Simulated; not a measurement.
# Bi4Au8, PBE: a self-consistent calculation at fixed positions

Program: an electronic-structure code (development build), plane waves with its own PAW datasets. The cell is strained, with displaced atoms. It was generated, and needn't be a real material.

## Input

Lengths are in Å, energies in eV and positions fractional. Keys for the starting density, mixing and convergence are left out.

```yaml
crystal:
  lattice:
    - [-7.844842, 4.078619, 3.831599]
    - [4.093645, 0.067662, 4.106386]
    - [4.030056, 4.162639, 0.13125]
  atoms:
    - { symbol: Bi, position: [0.976419, 0.985948, 0.993653] }
    - { symbol: Bi, position: [0.47718, 0.436836, 0.501815] }
    - { symbol: Bi, position: [0.124348, 0.349704, 0.419737] }
    - { symbol: Bi, position: [0.643439, 0.867672, 0.913715] }
    - { symbol: Au, position: [0.321903, 0.009037, 0.957031] }
    - { symbol: Au, position: [0.778865, 0.446588, 0.468319] }
    - { symbol: Au, position: [0.019749, 0.670391, 0.691273] }
    - { symbol: Au, position: [0.559557, 0.159004, 0.195578] }
    - { symbol: Au, position: [0.268836, 0.94696, 0.374761] }
    - { symbol: Au, position: [0.799554, 0.434617, 0.957338] }
    - { symbol: Au, position: [0.333573, 0.460962, 0.928695] }
    - { symbol: Au, position: [0.786128, 0.948128, 0.347968] }
kpoints:
  mp_grid: { grid: [2, 4, 4], shift: [0.5, 0.0, 0.0] }
magnetization:
  spin_polarized: false
scf:
  occupations: { method: fermi_dirac }
  lower_state_search: "off"
hamiltonian:
  pseudopotentials: { kind: paw }
  xc: pbe
basis:
  ecutwfc: 420
```

## Result

- Free energy: -154777.8670 eV per cell, -12898.1556 eV per atom (its zero depends on the PAW datasets)
- Energy extrapolated to zero smearing: -154777.7845 eV per cell
- Valence electrons: 212
- k-points at the start of the run: 16
- Spin: not polarised

Electrons near each atom are the smooth valence density's integral over a sphere (radii in Å: Bi 1.40, Au 1.40). The spheres may overlap, only waves up to 11 Å⁻¹ are summed, and the values aren't ionic charges.

| Atom | Electrons |
|---|---|
| Bi 1 | 12.74 |
| Bi 2 | 12.73 |
| Bi 3 | 12.68 |
| Bi 4 | 12.78 |
| Au 5 | 18.10 |
| Au 6 | 17.93 |
| Au 7 | 17.85 |
| Au 8 | 18.03 |
| Au 9 | 17.92 |
| Au 10 | 18.02 |
| Au 11 | 17.86 |
| Au 12 | 18.08 |

Long-wave Fourier components of the smooth valence density, as its integral over the cell times exp(-iG·r), in electrons:

| h k l | d, Å | Re | Im |
|---|---|---|---|
| 1 0 0 | 9.152 | -3.84 | 8.21 |
| 0 0 1 | 4.926 | 8.27 | -11.0 |
| 1 -1 -1 | 4.924 | -2.05 | 1.17 |
| 0 1 0 | 4.879 | 3.70 | -9.55 |
| 0 1 1 | 4.796 | -1.08 | -33.6 |
| 1 -1 0 | 4.692 | -7.77 | -30.5 |
| 1 0 -1 | 4.588 | -22.1 | -18.4 |
| 2 0 0 | 4.576 | -27.6 | 20.3 |
| 1 0 1 | 4.124 | -4.45 | 10.1 |
| 1 1 0 | 4.001 | -7.37 | 7.08 |
| 2 -1 -1 | 3.988 | -18.2 | -5.09 |
| 1 1 1 | 3.791 | -3.42 | -2.03 |
| 2 -1 0 | 3.708 | -5.95 | -9.11 |
| 2 0 -1 | 3.588 | 8.06 | 0.75 |

This state isn't known to be the ground state.
